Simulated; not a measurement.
# SrHgO9, PBE with spin-orbit coupling: a self-consistent calculation at fixed positions

Program: an electronic-structure code (development build), plane waves with its own PAW datasets. The cell is a known structure type with other elements put in, then strained and with its atoms displaced. It was generated, and needn't be a real material.

## Input

Lengths are in Å, energies in eV and positions fractional. Keys for the starting density, mixing and convergence are left out.

```yaml
crystal:
  lattice:
    - [5.458663, -0.134422, -0.067609]
    - [-0.134422, 5.136551, -0.090576]
    - [-0.067609, -0.090576, 5.489271]
  atoms:
    - { symbol: Sr, position: [0.009924, 0.02325, 0.004079] }
    - { symbol: Hg, position: [0.500765, 0.498099, 0.475214] }
    - { symbol: O, position: [0.002365, 0.501518, 0.478876] }
    - { symbol: O, position: [0.483813, 0.990064, 0.53008] }
    - { symbol: O, position: [0.499871, 0.501436, 0.995379] }
    - { symbol: O, position: [0.999664, 0.246199, 0.504563] }
    - { symbol: O, position: [0.961846, 0.771131, 0.50459] }
    - { symbol: O, position: [0.505837, 0.975231, 0.233086] }
    - { symbol: O, position: [0.505771, 0.99573, 0.763297] }
    - { symbol: O, position: [0.223196, 0.51939, 0.971156] }
    - { symbol: O, position: [0.744165, 0.462574, 0.999119] }
kpoints:
  mp_grid: { grid: [4, 4, 4], shift: [0.5, 0.5, 0.0] }
magnetization:
  noncollinear: true
  spin_orbit: true
scf:
  occupations: { method: fermi_dirac }
hamiltonian:
  pseudopotentials: { kind: paw_fr }
  xc: pbe
basis:
  ecutwfc: 420
```

## Result

- Free energy: -22476.8179 eV per cell, -2043.3471 eV per atom (its zero depends on the PAW datasets)
- Energy extrapolated to zero smearing: -22476.5110 eV per cell
- Valence electrons: 84
- k-points at the start of the run: 32
- Spin: spinor wavefunctions, with every site's spin moment under 0.01 μB

Electrons near each atom are the smooth valence density's integral over a sphere (radii in Å: Sr 1.40, Hg 1.40, O 0.95). The spheres may overlap, only waves up to 11 Å⁻¹ are summed, and the values aren't ionic charges.

| Atom | Electrons |
|---|---|
| Sr 1 | 7.88 |
| Hg 2 | 18.36 |
| O 3 | 5.91 |
| O 4 | 5.82 |
| O 5 | 5.73 |
| O 6 | 5.70 |
| O 7 | 5.53 |
| O 8 | 5.35 |
| O 9 | 5.79 |
| O 10 | 5.44 |
| O 11 | 5.64 |

Long-wave Fourier components of the smooth valence density, as its integral over the cell times exp(-iG·r), in electrons:

| h k l | d, Å | Re | Im |
|---|---|---|---|
| 0 0 1 | 5.485 | -13.6 | -1.17 |
| 1 0 0 | 5.452 | -14.5 | 0.70 |
| 0 1 0 | 5.129 | -13.9 | -0.44 |
| 1 0 -1 | 3.918 | 4.85 | -1.88 |
| 1 -1 0 | 3.836 | 5.50 | 1.74 |
| 1 0 1 | 3.817 | 6.48 | 0.16 |
| 0 1 -1 | 3.814 | 5.65 | -4.05 |
| 0 1 1 | 3.683 | 6.31 | 1.24 |
| 1 1 0 | 3.644 | 6.28 | -2.04 |
| 1 -1 1 | 3.155 | -0.19 | -1.80 |
| 1 -1 -1 | 3.132 | 0.18 | 2.93 |
| 1 1 -1 | 3.096 | 6.23 | 1.66 |
| 1 1 1 | 2.978 | 3.73 | -2.56 |
| 0 0 2 | 2.743 | 34.2 | 4.10 |

A later search on this cell and these settings reached a state 107 meV per atom lower, so the state above isn't the ground state.
